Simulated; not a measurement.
# O8H2Hg2, r2SCAN: a self-consistent calculation at fixed positions

Program: an electronic-structure code (development build), plane waves with its own PAW datasets. The cell is a known structure type with other elements put in, at an estimated volume. It was generated, and needn't be a real material.

## Input

Lengths are in Å, energies in eV and positions fractional. Keys for the starting density, mixing and convergence are left out.

```yaml
crystal:
  lattice:
    - [0.0, 5.887449, 0.0]
    - [5.484905, -2.943725, 0.0]
    - [1.899171, 0.0, -4.637569]
  atoms:
    - { symbol: O, position: [0.1888, 0.1964, 0.968] }
    - { symbol: O, position: [0.9924, 0.8036, 0.532] }
    - { symbol: O, position: [0.8112, 0.8036, 0.032] }
    - { symbol: O, position: [0.0076, 0.1964, 0.468] }
    - { symbol: O, position: [0.4782, 0.2282, 0.5312] }
    - { symbol: O, position: [0.25, 0.7718, 0.9688] }
    - { symbol: O, position: [0.5218, 0.7718, 0.4688] }
    - { symbol: O, position: [0.75, 0.2282, 0.0312] }
    - { symbol: H, position: [0.18801, 0.0, 0.75] }
    - { symbol: H, position: [0.81199, 0.0, 0.25] }
    - { symbol: Hg, position: [0.5, 0.5, 0.0] }
    - { symbol: Hg, position: [0.0, 0.5, 0.5] }
kpoints:
  mp_grid: { grid: [4, 4, 4], shift: [0.0, 0.5, 0.5] }
magnetization:
  spin_polarized: false
scf:
  occupations: { method: fermi_dirac }
  lower_state_search: "off"
hamiltonian:
  pseudopotentials: { kind: paw }
  xc: r2scan
basis:
  ecutwfc: 500
```

## Result

- Free energy: -32198.6320 eV per cell, -2683.2193 eV per atom (its zero depends on the PAW datasets)
- Energy extrapolated to zero smearing: -32198.3294 eV per cell
- Valence electrons: 90
- k-points at the start of the run: 20
- Spin: not polarised

Electrons near each atom are the smooth valence density's integral over a sphere (radii in Å: O 0.95, H 0.66, Hg 1.40). The spheres may overlap, only waves up to 11 Å⁻¹ are summed, and the values aren't ionic charges.

| Atom | Electrons |
|---|---|
| O 1 | 5.37 |
| O 2 | 5.37 |
| O 3 | 5.37 |
| O 4 | 5.37 |
| O 5 | 5.21 |
| O 6 | 5.21 |
| O 7 | 5.21 |
| O 8 | 5.21 |
| H 9 | 0.34 |
| H 10 | 0.34 |
| Hg 11 | 18.61 |
| Hg 12 | 18.61 |

Long-wave Fourier components of the smooth valence density, as its integral over the cell times exp(-iG·r), in electrons:

| h k l | d, Å | Re | Im |
|---|---|---|---|
| 1 0 0 | 5.093 | 4.62 | 0.00 |
| 1 -1 0 | 5.093 | 4.62 | 0.00 |
| 0 1 0 | 5.076 | -21.4 | 0.00 |
| 1 -1 -1 | 3.808 | 20.5 | 0.00 |
| 1 0 1 | 3.808 | -20.5 | 0.00 |
| 1 0 -1 | 3.144 | -26.7 | 0.00 |
| 1 -1 1 | 3.144 | 26.7 | 0.00 |
| 1 1 1 | 2.957 | 25.1 | 0.00 |
| 1 -2 -1 | 2.957 | -25.1 | 0.00 |
| 2 -1 0 | 2.944 | -20.2 | 0.00 |
| 1 -2 0 | 2.934 | 2.38 | 0.00 |
| 1 1 0 | 2.934 | 2.38 | 0.00 |
| 2 0 0 | 2.546 | 22.5 | 0.00 |
| 2 -2 0 | 2.546 | 22.5 | 0.00 |

This state isn't known to be the ground state.
